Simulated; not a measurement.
# Au4Si4Ce2, r2SCAN: a self-consistent calculation at fixed positions

Program: an electronic-structure code (development build), plane waves with its own PAW datasets. The cell matches entry 1510380 of the Crystallography Open Database, at 0.983 times its volume per atom.

## Input

Lengths are in Å, energies in eV and positions fractional. Keys for the starting density, mixing and convergence are left out.

```yaml
crystal:
  lattice:
    - [0.0, 0.0, 10.15238359]
    - [-4.27556168, 4.27556168, 0.0]
    - [2.13778084, 2.13778084, -5.0761918]
  atoms:
    - { symbol: Au, position: [0.0, 0.75, 0.5], spin: 0.0 }
    - { symbol: Au, position: [0.5, 0.25, 0.5], spin: 0.0 }
    - { symbol: Au, position: [0.0, 0.25, 0.5], spin: 0.0 }
    - { symbol: Au, position: [0.5, 0.75, 0.5], spin: 0.0 }
    - { symbol: Si, position: [0.3877, 0.0, 0.0], spin: 0.0 }
    - { symbol: Si, position: [0.8877, 0.5, 0.0], spin: 0.0 }
    - { symbol: Si, position: [0.1123, 0.5, 0.0], spin: 0.0 }
    - { symbol: Si, position: [0.6123, 0.0, 0.0], spin: 0.0 }
    - { symbol: Ce, position: [0.0, 0.0, 0.0], spin: 1.0 }
    - { symbol: Ce, position: [0.5, 0.5, 0.0], spin: -1.0 }
kpoints:
  mp_grid: { grid: [4, 3, 6], shift: [0.5, 0.0, 0.5] }
magnetization:
  spin_polarized: true
scf:
  occupations: { method: fermi_dirac, width: 0.0471 }
hamiltonian:
  pseudopotentials: { kind: paw }
  xc: r2scan
basis:
  ecutwfc: 500
```

## Result

- Free energy: -68396.1481 eV per cell, -6839.6148 eV per atom (its zero depends on the PAW datasets)
- Energy extrapolated to zero smearing: -68396.1339 eV per cell
- Valence electrons: 116
- k-points at the start of the run: 36 (the crystal's symmetry wasn't imposed)
- Spin: collinear
- Total spin moment of the cell: about 0.0 μB

Electrons near each atom are the smooth valence density's integral over a sphere (radii in Å: Au 1.40, Si 1.40, Ce 1.40). The spheres may overlap, only waves up to 11 Å⁻¹ are summed, and the values aren't ionic charges. The spin moments are the program's own, from other spheres that don't overlap.

| Atom | Electrons | Spin moment, μB |
|---|---|---|
| Au 1 | 18.10 | 0.00 |
| Au 2 | 18.10 | 0.00 |
| Au 3 | 18.10 | 0.00 |
| Au 4 | 18.10 | 0.00 |
| Si 5 | 3.66 | 0.00 |
| Si 6 | 3.66 | 0.00 |
| Si 7 | 3.66 | 0.00 |
| Si 8 | 3.66 | 0.00 |
| Ce 9 | 9.31 | 0.94 |
| Ce 10 | 9.31 | -0.94 |

Long-wave Fourier components of the smooth valence density, as its integral over the cell times exp(-iG·r), in electrons:

| h k l | d, Å | Re | Im |
|---|---|---|---|
| 2 0 -1 | 5.076 | -45.2 | 0.00 |
| 1 1 -1 | 3.940 | 7.34 | 0.00 |
| 1 -1 -1 | 3.940 | 7.34 | 0.00 |
| 1 1 0 | 3.940 | 7.34 | 0.00 |
| 1 -1 0 | 3.940 | 7.34 | 0.00 |
| 0 0 1 | 3.023 | -33.8 | 0.00 |
| 0 2 0 | 3.023 | -33.8 | 0.00 |
| 3 1 -2 | 2.654 | 8.50 | 0.00 |
| 3 -1 -2 | 2.654 | 8.48 | 0.00 |
| 3 1 -1 | 2.654 | 8.48 | 0.00 |
| 3 -1 -1 | 2.654 | 8.51 | 0.00 |
| 2 0 -2 | 2.598 | 47.9 | 0.00 |
| 2 2 -1 | 2.598 | 47.9 | 0.00 |
| 2 -2 -1 | 2.598 | 47.9 | 0.00 |

This state isn't known to be the ground state. An open f shell has many self-consistent states, and a run often ends in a higher one.
